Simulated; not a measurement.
# C3Y3Hf3, a composed functional: a self-consistent calculation at fixed positions

Program: an electronic-structure code (development build), plane waves with its own PAW datasets. The cell is a known structure type with other elements put in, then strained and with its atoms displaced. It was generated, and needn't be a real material.

## Input

Lengths are in Å, energies in eV and positions fractional. Keys for the starting density, mixing and convergence are left out.

```yaml
crystal:
  lattice:
    - [3.422275, 5.72269, -0.045993]
    - [-3.477716, 5.754699, -0.069737]
    - [0.014548, -0.04094, 4.072322]
  atoms:
    - { symbol: C, position: [0.326031, 0.33011, 0.504665] }
    - { symbol: C, position: [0.677341, 0.666817, 0.513073] }
    - { symbol: "Y", position: [0.57741, 0.425594, 0.984533] }
    - { symbol: "Y", position: [0.433867, 0.984659, 0.008148] }
    - { symbol: "Y", position: [0.000147, 0.571173, 0.012851] }
    - { symbol: C, position: [0.991548, 0.002681, 0.979064] }
    - { symbol: Hf, position: [0.245714, 0.751073, 0.501252] }
    - { symbol: Hf, position: [0.756938, 0.007786, 0.491328] }
    - { symbol: Hf, position: [0.995077, 0.246756, 0.488006] }
kpoints:
  mp_grid: { grid: [2, 2, 3], shift: [0, 0, 0] }
magnetization:
  spin_polarized: false
scf:
  occupations: { method: fermi_dirac }
hamiltonian:
  pseudopotentials: { kind: paw }
  xc: { preset: r2scan0, exx: 0.213 }
basis:
  ecutwfc: 500
```

## Result

The hybrid ran on the mesh above. Its free energy and density were then corrected to a 3×3×5 mesh, by adding the change that an r2SCAN run showed between the two meshes.

- Free energy: -59516.7686 eV per cell, -6612.9743 eV per atom (its zero depends on the PAW datasets)
- Valence electrons: 123
- k-points at the start of the run: 8
- Spin: not polarised

Electrons near each atom are the smooth valence density's integral over a sphere (radii in Å: C 1.06, Y 1.40, Hf 1.40). The spheres may overlap, only waves up to 11 Å⁻¹ are summed, and the values aren't ionic charges.

| Atom | Electrons |
|---|---|
| C 1 | 3.45 |
| C 2 | 3.46 |
| Y 3 | 9.00 |
| Y 4 | 8.98 |
| Y 5 | 8.99 |
| C 6 | 3.43 |
| Hf 7 | 24.01 |
| Hf 8 | 24.10 |
| Hf 9 | 24.08 |

Long-wave Fourier components of the smooth valence density, as its integral over the cell times exp(-iG·r), in electrons:

| h k l | d, Å | Re | Im |
|---|---|---|---|
| 0 1 0 | 5.938 | 16.7 | -0.53 |
| 1 0 0 | 5.889 | 18.0 | 1.47 |
| 1 1 0 | 5.738 | 19.1 | -0.13 |
| 0 0 1 | 4.072 | -43.5 | -1.93 |
| 1 -1 0 | 3.450 | -18.8 | 27.6 |
| 0 1 -1 | 3.384 | -17.5 | 2.59 |
| 1 2 0 | 3.359 | -14.7 | 25.0 |
| 1 0 -1 | 3.356 | -20.3 | 1.83 |
| 1 1 -1 | 3.352 | -20.0 | -2.15 |
| 1 0 1 | 3.342 | -18.9 | -2.08 |
| 0 1 1 | 3.333 | -19.7 | 0.15 |
| 2 1 0 | 3.332 | -15.0 | -24.0 |
| 1 1 1 | 3.289 | -20.2 | 0.70 |
| 0 2 0 | 2.969 | -6.13 | -1.19 |

This state isn't known to be the ground state.
